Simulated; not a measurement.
# Co14Tb7P14, a composed functional: a self-consistent calculation at fixed positions

Program: an electronic-structure code (development build), plane waves with its own PAW datasets. The cell is a slab in vacuum. It was generated, and needn't be a real material.

## Input

Lengths are in Å, energies in eV and positions fractional. Keys for the starting density, mixing and convergence are left out.

```yaml
crystal:
  lattice:
    - [5.36489, 0.0, 0.0]
    - [-2.665157, 4.673063, 0.0]
    - [0.0, 0.0, 30.065778]
  atoms:
    - { symbol: Co, position: [0.112991, 0.650168, 0.016906] }
    - { symbol: Co, position: [0.619776, 0.092959, 0.110623] }
    - { symbol: Co, position: [0.107575, 0.625643, 0.200422] }
    - { symbol: Co, position: [0.627805, 0.124799, 0.289943] }
    - { symbol: Co, position: [0.103979, 0.57673, 0.387074] }
    - { symbol: Co, position: [0.640839, 0.138686, 0.470277] }
    - { symbol: Co, position: [0.107595, 0.635373, 0.558591] }
    - { symbol: Co, position: [0.59734, 0.123666, 0.026917] }
    - { symbol: Co, position: [0.128524, 0.66172, 0.111812] }
    - { symbol: Co, position: [0.653778, 0.181529, 0.200391] }
    - { symbol: Co, position: [0.131549, 0.610612, 0.297182] }
    - { symbol: Co, position: [0.622309, 0.109317, 0.382896] }
    - { symbol: Co, position: [0.167185, 0.672928, 0.472922] }
    - { symbol: Co, position: [0.603363, 0.103285, 0.552816] }
    - { symbol: Tb, position: [0.631264, 0.598363, 0.068894] }
    - { symbol: Tb, position: [0.114774, 0.161286, 0.156965] }
    - { symbol: Tb, position: [0.611306, 0.649016, 0.246379] }
    - { symbol: Tb, position: [0.12926, 0.13829, 0.335624] }
    - { symbol: Tb, position: [0.602721, 0.597233, 0.428846] }
    - { symbol: Tb, position: [0.114411, 0.17855, 0.515823] }
    - { symbol: Tb, position: [0.635302, 0.65551, 0.604338] }
    - { symbol: P, position: [0.034805, 0.251961, 0.061459] }
    - { symbol: P, position: [0.537133, 0.771668, 0.154053] }
    - { symbol: P, position: [0.017038, 0.260716, 0.240463] }
    - { symbol: P, position: [0.52889, 0.791542, 0.33685] }
    - { symbol: P, position: [0.008011, 0.234634, 0.423933] }
    - { symbol: P, position: [0.51732, 0.773436, 0.513719] }
    - { symbol: P, position: [0.994796, 0.27335, 0.606512] }
    - { symbol: P, position: [0.224691, 0.002228, 0.068422] }
    - { symbol: P, position: [0.728978, 0.48768, 0.14876] }
    - { symbol: P, position: [0.229589, 0.045868, 0.244403] }
    - { symbol: P, position: [0.778893, 0.513519, 0.334449] }
    - { symbol: P, position: [0.24236, 0.045789, 0.423613] }
    - { symbol: P, position: [0.760468, 0.545994, 0.514821] }
    - { symbol: P, position: [0.250781, 0.037025, 0.605208] }
kpoints:
  mp_grid: { grid: [4, 4, 1], shift: [0.5, 0.5, 0.0] }
magnetization:
  spin_polarized: false
scf:
  occupations: { method: fermi_dirac }
  lower_state_search: "off"
hamiltonian:
  pseudopotentials: { kind: paw }
  xc:
    exchange: { pbe: { weight: 1.0, kappa: 1.241, mu: 0.1809 } }
    correlation: pbe
basis:
  ecutwfc: 420
```

## Result

- Free energy: -151400.6341 eV per cell, -4325.7324 eV per atom (its zero depends on the PAW datasets)
- Energy extrapolated to zero smearing: -151397.6359 eV per cell
- Valence electrons: 441
- k-points at the start of the run: 8
- Spin: not polarised

Electrons near each atom are the smooth valence density's integral over a sphere (radii in Å: Co 1.39, Tb 1.40, P 1.39). The spheres may overlap, only waves up to 11 Å⁻¹ are summed, and the values aren't ionic charges.

| Atom | Electrons |
|---|---|
| Co 1 | 16.45 |
| Co 2 | 17.46 |
| Co 3 | 17.12 |
| Co 4 | 17.24 |
| Co 5 | 17.35 |
| Co 6 | 17.31 |
| Co 7 | 17.29 |
| Co 8 | 16.72 |
| Co 9 | 17.36 |
| Co 10 | 17.33 |
| Co 11 | 17.31 |
| Co 12 | 17.45 |
| Co 13 | 17.27 |
| Co 14 | 17.36 |
| Tb 15 | 17.10 |
| Tb 16 | 17.14 |
| Tb 17 | 17.06 |
| Tb 18 | 17.09 |
| Tb 19 | 17.14 |
| Tb 20 | 17.09 |
| Tb 21 | 16.93 |
| P 22 | 5.02 |
| P 23 | 5.33 |
| P 24 | 5.63 |
| P 25 | 5.38 |
| P 26 | 5.87 |
| P 27 | 5.91 |
| P 28 | 4.68 |
| P 29 | 5.56 |
| P 30 | 5.42 |
| P 31 | 5.19 |
| P 32 | 5.25 |
| P 33 | 5.36 |
| P 34 | 5.25 |
| P 35 | 4.66 |

Long-wave Fourier components of the smooth valence density, as its integral over the cell times exp(-iG·r), in electrons:

| h k l | d, Å | Re | Im |
|---|---|---|---|
| 0 0 1 | 30.066 | -78.6 | -190 |
| 0 0 2 | 15.033 | 62.0 | -55.4 |
| 0 0 3 | 10.022 | -29.8 | -15.1 |
| 0 0 4 | 7.516 | 4.68 | -51.8 |
| 0 0 5 | 6.013 | 11.7 | -4.36 |
| 0 0 6 | 5.011 | -11.1 | -18.6 |
| 0 1 0 | 4.673 | -8.83 | 2.22 |
| 1 0 0 | 4.660 | -5.42 | 7.96 |
| 1 -1 0 | 4.645 | -98.4 | 5.83 |
| 0 1 1 | 4.618 | -10.4 | 5.88 |
| 0 1 -1 | 4.618 | 12.1 | 2.63 |
| 1 0 1 | 4.605 | -0.06 | -0.54 |
| 1 0 -1 | 4.605 | -0.51 | 5.46 |
| 1 -1 1 | 4.591 | 6.60 | 33.2 |

This state isn't known to be the ground state.
